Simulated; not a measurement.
# Br4Cs2Pd3, BLYP: a self-consistent calculation at fixed positions

Program: an electronic-structure code (development build), plane waves with its own PAW datasets. The cell is a known structure type with other elements put in, then strained and with its atoms displaced. It was generated, and needn't be a real material.

## Input

Lengths are in Å, energies in eV and positions fractional. Keys for the starting density, mixing and convergence are left out.

```yaml
crystal:
  lattice:
    - [3.387126, 0.014783, 5.813282]
    - [3.433603, -7.489111, -0.046192]
    - [3.488976, -0.010801, -5.871873]
  atoms:
    - { symbol: Br, position: [0.54581, 0.207419, 0.226184] }
    - { symbol: Br, position: [0.2034, 0.220753, 0.542341] }
    - { symbol: Br, position: [0.422381, 0.798559, 0.778645] }
    - { symbol: Br, position: [0.775264, 0.79012, 0.427083] }
    - { symbol: Cs, position: [0.160565, 0.690879, 0.141251] }
    - { symbol: Cs, position: [0.824478, 0.339529, 0.810162] }
    - { symbol: Pd, position: [0.541218, 0.995036, 0.510695] }
    - { symbol: Pd, position: [0.994393, 0.000315, 0.478382] }
    - { symbol: Pd, position: [0.48778, 0.99042, 0.995081] }
kpoints:
  mp_grid: { grid: [4, 3, 3], shift: [0.0, 0.5, 0.0] }
magnetization:
  spin_polarized: false
scf:
  occupations: { method: gaussian, width: 0.0786 }
  lower_state_search: "off"
hamiltonian:
  pseudopotentials: { kind: paw }
  xc: blyp
total_charge: -1
basis:
  ecutwfc: 420
```

## Result

- Free energy: -43517.1385 eV per cell, -4835.2376 eV per atom (its zero depends on the PAW datasets)
- Energy extrapolated to zero smearing: -43517.1293 eV per cell
- Valence electrons: 101
- k-points at the start of the run: 19
- Spin: not polarised

Electrons near each atom are the smooth valence density's integral over a sphere (radii in Å: Br 1.40, Cs 1.40, Pd 1.40). The spheres may overlap, only waves up to 11 Å⁻¹ are summed, and the values aren't ionic charges.

| Atom | Electrons |
|---|---|
| Br 1 | 6.35 |
| Br 2 | 6.21 |
| Br 3 | 6.35 |
| Br 4 | 6.37 |
| Cs 5 | 6.69 |
| Cs 6 | 6.68 |
| Pd 7 | 17.45 |
| Pd 8 | 17.44 |
| Pd 9 | 17.45 |

Long-wave Fourier components of the smooth valence density, as its integral over the cell times exp(-iG·r), in electrons:

| h k l | d, Å | Re | Im |
|---|---|---|---|
| 0 1 0 | 7.491 | 49.7 | 1.95 |
| 1 0 -1 | 5.842 | -15.6 | -3.99 |
| 0 1 1 | 5.549 | -17.2 | 0.77 |
| 0 0 1 | 5.544 | -17.8 | -0.64 |
| 1 0 0 | 5.481 | -16.7 | 2.78 |
| 1 1 0 | 5.468 | -17.1 | 1.36 |
| 1 -1 -1 | 4.617 | -22.6 | -0.75 |
| 1 1 -1 | 4.597 | -21.8 | -2.80 |
| 0 2 1 | 3.833 | -19.6 | 1.20 |
| 0 1 -1 | 3.828 | -18.2 | 3.64 |
| 1 -1 0 | 3.813 | -18.6 | 3.19 |
| 1 2 0 | 3.801 | -18.5 | 2.20 |
| 0 2 0 | 3.745 | 21.3 | 4.16 |
| 1 1 1 | 3.438 | 8.50 | -5.91 |

This state isn't known to be the ground state.
